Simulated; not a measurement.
# HgAs2Sr4, PBEsol with spin-orbit coupling: a self-consistent calculation at fixed positions

Program: an electronic-structure code (development build), plane waves with its own PAW datasets. The cell is a known structure type with other elements put in, at an estimated volume. It was generated, and needn't be a real material.

## Input

Lengths are in Å, energies in eV and positions fractional. Keys for the starting density, mixing and convergence are left out.

```yaml
crystal:
  lattice:
    - [2.803224, 4.855322, 0.0]
    - [-2.803224, 4.855322, 0.0]
    - [-2.803224, 1.618437, 8.981211]
  atoms:
    - { symbol: Hg, position: [0.0, 0.0, 0.0] }
    - { symbol: As, position: [0.08893, 0.82214, 0.26679] }
    - { symbol: As, position: [0.91107, 0.17786, 0.73321] }
    - { symbol: Sr, position: [0.3879, 0.2242, 0.1637] }
    - { symbol: Sr, position: [0.6121, 0.7758, 0.8363] }
    - { symbol: Sr, position: [0.20832, 0.58336, 0.62496] }
    - { symbol: Sr, position: [0.79168, 0.41664, 0.37504] }
kpoints:
  mp_grid: { grid: [4, 4, 2], shift: [0.0, 0.0, 0.0] }
magnetization:
  noncollinear: true
  spin_orbit: true
scf:
  occupations: { method: fermi_dirac, width: 0.1021 }
hamiltonian:
  pseudopotentials: { kind: paw_fr }
  xc: pbesol
basis:
  ecutwfc: 420
```

## Result

- Free energy: -37309.0792 eV per cell, -5329.8685 eV per atom (its zero depends on the PAW datasets)
- Energy extrapolated to zero smearing: -37308.9809 eV per cell
- Valence electrons: 90
- k-points at the start of the run: 14
- Spin: spinor wavefunctions, with every site's spin moment under 0.01 μB

Electrons near each atom are the smooth valence density's integral over a sphere (radii in Å: Hg 1.40, As 1.40, Sr 1.40). The spheres may overlap, only waves up to 11 Å⁻¹ are summed, and the values aren't ionic charges.

| Atom | Electrons |
|---|---|
| Hg 1 | 18.80 |
| As 2 | 14.13 |
| As 3 | 14.13 |
| Sr 4 | 8.00 |
| Sr 5 | 8.00 |
| Sr 6 | 8.00 |
| Sr 7 | 8.00 |

Long-wave Fourier components of the smooth valence density, as its integral over the cell times exp(-iG·r), in electrons:

| h k l | d, Å | Re | Im |
|---|---|---|---|
| 0 0 1 | 8.981 | 12.5 | 0.00 |
| 1 0 0 | 4.778 | 30.8 | 0.00 |
| 1 1 0 | 4.778 | 30.8 | 0.00 |
| 0 1 1 | 4.778 | 30.8 | 0.00 |
| 0 1 0 | 4.568 | 17.6 | 0.00 |
| 1 0 -1 | 4.568 | 17.6 | 0.00 |
| 1 1 1 | 4.568 | 17.6 | 0.00 |
| 0 0 2 | 4.491 | -14.3 | 0.00 |
| 1 1 -1 | 3.939 | -4.89 | 0.00 |
| 0 1 2 | 3.939 | -4.88 | 0.00 |
| 1 0 1 | 3.939 | -4.89 | 0.00 |
| 0 1 -1 | 3.607 | 13.9 | 0.00 |
| 1 0 -2 | 3.607 | 13.9 | 0.00 |
| 1 1 2 | 3.607 | 13.9 | 0.00 |

This state isn't known to be the ground state.
